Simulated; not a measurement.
# Mo4P4, r2SCAN: a self-consistent calculation at fixed positions

Program: an electronic-structure code (development build), plane waves with its own PAW datasets. The cell is a crystal's, with a point defect. It was generated, and needn't be a real material.

## Input

Lengths are in Å, energies in eV and positions fractional. Keys for the starting density, mixing and convergence are left out.

```yaml
crystal:
  lattice:
    - [4.840382, 2.795367, -0.001944]
    - [-1.609695, 2.788843, -0.005388]
    - [0.003409, -0.010351, 6.37617]
  atoms:
    - { symbol: Mo, position: [0.998794, 0.007737, 0.98848] }
    - { symbol: Mo, position: [0.998484, 0.026474, 0.49884] }
    - { symbol: Mo, position: [0.500794, 0.489859, 0.005555] }
    - { symbol: P, position: [0.501246, 0.49743, 0.508411] }
    - { symbol: Mo, position: [0.155956, 0.507553, 0.254103] }
    - { symbol: P, position: [0.163769, 0.497383, 0.74724] }
    - { symbol: P, position: [0.6654, 0.999907, 0.247044] }
    - { symbol: P, position: [0.663458, 0.014825, 0.755181] }
kpoints:
  mp_grid: { grid: [3, 6, 3], shift: [0.5, 0.0, 0.5] }
magnetization:
  spin_polarized: false
scf:
  occupations: { method: fermi_dirac }
  lower_state_search: "off"
hamiltonian:
  pseudopotentials: { kind: paw }
  xc: r2scan
basis:
  ecutwfc: 500
```

## Result

- Free energy: -22904.5153 eV per cell, -2863.0644 eV per atom (its zero depends on the PAW datasets)
- Energy extrapolated to zero smearing: -22904.4263 eV per cell
- Valence electrons: 76
- k-points at the start of the run: 28
- Spin: not polarised

Electrons near each atom are the smooth valence density's integral over a sphere (radii in Å: Mo 1.40, P 1.39). The spheres may overlap, only waves up to 11 Å⁻¹ are summed, and the values aren't ionic charges.

| Atom | Electrons |
|---|---|
| Mo 1 | 13.16 |
| Mo 2 | 13.23 |
| Mo 3 | 13.09 |
| P 4 | 4.76 |
| Mo 5 | 13.37 |
| P 6 | 5.23 |
| P 7 | 5.10 |
| P 8 | 5.14 |

Long-wave Fourier components of the smooth valence density, as its integral over the cell times exp(-iG·r), in electrons:

| h k l | d, Å | Re | Im |
|---|---|---|---|
| 0 0 1 | 6.376 | 7.97 | -7.56 |
| 1 0 0 | 5.590 | 12.5 | -6.15 |
| 1 0 -1 | 4.205 | -1.62 | 3.73 |
| 1 0 1 | 4.202 | -13.4 | -2.89 |
| 0 1 0 | 3.220 | -0.08 | -2.21 |
| 0 0 2 | 3.188 | 12.3 | 0.98 |
| 0 1 -1 | 2.878 | -6.01 | -6.05 |
| 0 1 1 | 2.870 | -4.94 | 6.83 |
| 2 0 0 | 2.795 | 18.2 | -10.6 |
| 1 1 0 | 2.791 | 16.9 | 9.09 |
| 1 -1 0 | 2.790 | 16.1 | 10.7 |
| 1 0 -2 | 2.770 | 2.16 | 2.84 |
| 1 0 2 | 2.768 | 2.64 | 6.75 |
| 2 0 -1 | 2.560 | 10.2 | -2.10 |

This state isn't known to be the ground state.
